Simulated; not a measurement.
# O6Cr2, PBE: a self-consistent calculation at fixed positions

Program: an electronic-structure code (development build), plane waves with its own PAW datasets. The cell is strained, with displaced atoms. It was generated, and needn't be a real material.

## Input

Lengths are in Å, energies in eV and positions fractional. Keys for the starting density, mixing and convergence are left out.

```yaml
crystal:
  lattice:
    - [2.50374028, 4.23991236, 0.07757621]
    - [2.38759654, -4.1749115, -0.04691515]
    - [-0.03676895, -0.08355193, -5.84473488]
  atoms:
    - { symbol: O, position: [0.13519311, 0.45213558, 0.75639248] }
    - { symbol: O, position: [0.46106948, 0.13810307, 0.24922493] }
    - { symbol: Cr, position: [0.90874994, 0.09425727, 0.74585833] }
    - { symbol: Cr, position: [0.10056231, 0.89865928, 0.24358325] }
    - { symbol: O, position: [0.90442415, 0.89099475, 0.99743024] }
    - { symbol: O, position: [0.88677124, 0.88448036, 0.49216217] }
    - { symbol: O, position: [0.66192568, 0.20415453, 0.75725718] }
    - { symbol: O, position: [0.20884105, 0.65002234, 0.24032511] }
kpoints:
  mp_grid: { grid: [4, 4, 3], shift: [0.0, 0.0, 0.0] }
magnetization:
  spin_polarized: true
  magnetic_field: -8.58
scf:
  occupations: { method: gaussian, width: 0.0372 }
hamiltonian:
  pseudopotentials: { kind: paw }
  xc: pbe
basis:
  ecutwfc: 420
```

## Result

- Free energy: -10155.3632 eV per cell, -1269.4204 eV per atom (its zero depends on the PAW datasets)
- Energy extrapolated to zero smearing: -10155.3632 eV per cell
- Valence electrons: 64
- k-points at the start of the run: 26
- Spin: collinear, with every site's spin moment under 0.01 μB

Electrons near each atom are the smooth valence density's integral over a sphere (radii in Å: O 0.95, Cr 1.40). The spheres may overlap, only waves up to 11 Å⁻¹ are summed, and the values aren't ionic charges.

| Atom | Electrons |
|---|---|
| O 1 | 5.76 |
| O 2 | 5.68 |
| Cr 3 | 16.96 |
| Cr 4 | 16.92 |
| O 5 | 5.79 |
| O 6 | 5.70 |
| O 7 | 5.71 |
| O 8 | 5.74 |

Long-wave Fourier components of the smooth valence density, as its integral over the cell times exp(-iG·r), in electrons:

| h k l | d, Å | Re | Im |
|---|---|---|---|
| 0 0 1 | 5.843 | 1.01 | -0.20 |
| 1 0 0 | 4.277 | 23.2 | 0.08 |
| 1 -1 0 | 4.205 | 3.68 | -0.31 |
| 0 1 0 | 4.179 | 22.4 | 0.87 |
| 1 0 -1 | 3.493 | 18.0 | -5.35 |
| 1 -1 -1 | 3.461 | 23.7 | -1.56 |
| 1 0 1 | 3.411 | -16.8 | 3.22 |
| 0 1 1 | 3.405 | 17.6 | -3.15 |
| 0 1 -1 | 3.392 | -17.6 | 3.50 |
| 1 -1 1 | 3.367 | -24.5 | 0.04 |
| 0 0 2 | 2.921 | -26.4 | -0.45 |
| 2 -1 0 | 2.461 | 7.65 | 12.8 |
| 1 1 0 | 2.445 | 16.1 | 17.1 |
| 1 0 -2 | 2.441 | -3.84 | 9.71 |

This state isn't known to be the ground state.
